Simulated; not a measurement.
# S4Cl4Nb2, PBE0: a self-consistent calculation at fixed positions

Program: an electronic-structure code (development build), plane waves with its own PAW datasets. The cell is strained, with displaced atoms. It was generated, and needn't be a real material.

## Input

Lengths are in Å, energies in eV and positions fractional. Keys for the starting density, mixing and convergence are left out.

```yaml
crystal:
  lattice:
    - [-0.756457, 0.021306, 6.455695]
    - [-0.365265, -5.702841, 3.21049]
    - [6.137885, -0.004048, 3.254345]
  atoms:
    - { symbol: S, position: [0.869928, 0.008903, 0.329572] }
    - { symbol: S, position: [0.149211, 0.000796, 0.66469] }
    - { symbol: Cl, position: [0.439493, 0.572966, 0.239532] }
    - { symbol: Cl, position: [0.966823, 0.589207, 0.773608] }
    - { symbol: Cl, position: [0.584288, 0.403517, 0.765632] }
    - { symbol: Cl, position: [0.988104, 0.423469, 0.249046] }
    - { symbol: Nb, position: [0.146255, 0.726618, 0.004064] }
    - { symbol: Nb, position: [0.879093, 0.240641, 0.012894] }
    - { symbol: S, position: [0.641087, 0.997423, 0.151347] }
    - { symbol: S, position: [0.363854, 0.999015, 0.85236] }
kpoints:
  mp_grid: { grid: [2, 2, 2], shift: [0, 0, 0] }
magnetization:
  spin_polarized: false
scf:
  occupations: { method: fermi_dirac }
hamiltonian:
  pseudopotentials: { kind: paw }
  xc: pbe0
basis:
  ecutwfc: 420
```

## Result

The hybrid ran on the mesh above. Its free energy and density were then corrected to a 4×3×3 mesh, by adding the change that a PBE run showed between the two meshes.

- Free energy: -17049.1181 eV per cell, -1704.9118 eV per atom (its zero depends on the PAW datasets)
- Valence electrons: 78
- k-points at the start of the run: 8
- Spin: not polarised

Electrons near each atom are the smooth valence density's integral over a sphere (radii in Å: S 1.32, Cl 1.28, Nb 1.40). The spheres may overlap, only waves up to 11 Å⁻¹ are summed, and the values aren't ionic charges.

| Atom | Electrons |
|---|---|
| S 1 | 5.25 |
| S 2 | 5.19 |
| Cl 3 | 6.21 |
| Cl 4 | 6.19 |
| Cl 5 | 6.20 |
| Cl 6 | 6.21 |
| Nb 7 | 10.91 |
| Nb 8 | 11.06 |
| S 9 | 5.16 |
| S 10 | 5.22 |

Long-wave Fourier components of the smooth valence density, as the integral over the cell of the density times exp(-iG·r), in electrons:

| h k l | d, Å | Re | Im |
|---|---|---|---|
| 0 0 1 | 6.475 | 24.6 | -1.35 |
| 0 1 0 | 5.713 | -2.16 | -0.60 |
| 1 0 0 | 5.369 | 14.5 | 1.02 |
| 1 1 0 | 5.336 | 15.6 | -1.22 |
| 1 0 1 | 4.990 | 13.2 | -1.42 |
| 1 1 1 | 4.976 | 13.1 | -0.84 |
| 0 1 1 | 4.292 | -1.66 | 0.84 |
| 0 1 -1 | 4.276 | -0.55 | -0.13 |
| 1 0 -1 | 3.606 | 1.73 | 0.39 |
| 1 1 -1 | 3.591 | 3.27 | 2.07 |
| 1 0 2 | 3.273 | 8.43 | -2.71 |
| 1 1 2 | 3.273 | 8.17 | -0.72 |
| 0 0 2 | 3.237 | -5.68 | -0.29 |
| 1 -1 0 | 3.235 | -12.7 | 0.21 |

This state isn't known to be the ground state.
